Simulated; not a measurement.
# EuTiO3, r2SCAN: a self-consistent calculation at fixed positions

Program: an electronic-structure code (development build), plane waves with its own PAW datasets. The cell is a known structure type with other elements put in, at an estimated volume. It was generated, and needn't be a real material.

## Input

Lengths are in Å, energies in eV and positions fractional. Keys for the starting density, mixing and convergence are left out.

```yaml
crystal:
  lattice:
    - [3.942236, 0.0, 0.0]
    - [0.0, 3.942236, 0.0]
    - [0.0, 0.0, 3.942236]
  atoms:
    - { symbol: Eu, position: [0.5, 0.5, 0.5] }
    - { symbol: Ti, position: [0.0, 0.0, 0.0] }
    - { symbol: O, position: [0.5, 0.0, 0.0] }
    - { symbol: O, position: [0.0, 0.5, 0.0] }
    - { symbol: O, position: [0.0, 0.0, 0.5] }
kpoints:
  mp_grid: { grid: [5, 5, 5], shift: [0.0, 0.0, 0.0] }
magnetization:
  spin_polarized: false
scf:
  occupations: { method: gaussian, width: 0.0738 }
  lower_state_search: standard
hamiltonian:
  pseudopotentials: { kind: paw }
  xc: r2scan
basis:
  ecutwfc: 500
```

## Result

- Free energy: -12992.3134 eV per cell, -2598.4627 eV per atom (its zero depends on the PAW datasets)
- Energy extrapolated to zero smearing: -12992.2959 eV per cell
- Valence electrons: 47
- k-points at the start of the run: 63 (the crystal's symmetry wasn't imposed)
- Spin: not polarised

Electrons near each atom are the smooth valence density's integral over a sphere (radii in Å: Eu 1.40, Ti 1.40, O 0.95). The spheres may overlap, only waves up to 11 Å⁻¹ are summed, and the values aren't ionic charges.

| Atom | Electrons |
|---|---|
| Eu 1 | 14.63 |
| Ti 2 | 11.94 |
| O 3 | 5.76 |
| O 4 | 5.76 |
| O 5 | 5.76 |

Long-wave Fourier components of the smooth valence density, as its integral over the cell times exp(-iG·r), in electrons:

| h k l | d, Å | Re | Im |
|---|---|---|---|
| 0 0 1 | 3.942 | 1.99 | 0.00 |
| 0 1 0 | 3.942 | 1.99 | 0.00 |
| 1 0 0 | 3.942 | 1.99 | 0.00 |
| 0 1 1 | 2.788 | 11.5 | 0.00 |
| 0 1 -1 | 2.788 | 11.5 | 0.00 |
| 1 0 1 | 2.788 | 11.5 | 0.00 |
| 1 0 -1 | 2.788 | 11.5 | 0.00 |
| 1 1 0 | 2.788 | 11.5 | 0.00 |
| 1 -1 0 | 2.788 | 11.5 | 0.00 |
| 1 1 1 | 2.276 | -12.4 | 0.00 |
| 1 1 -1 | 2.276 | -12.4 | 0.00 |
| 1 -1 1 | 2.276 | -12.4 | 0.00 |
| 1 -1 -1 | 2.276 | -12.4 | 0.00 |
| 0 0 2 | 1.971 | 19.4 | 0.00 |

This state isn't known to be the ground state.
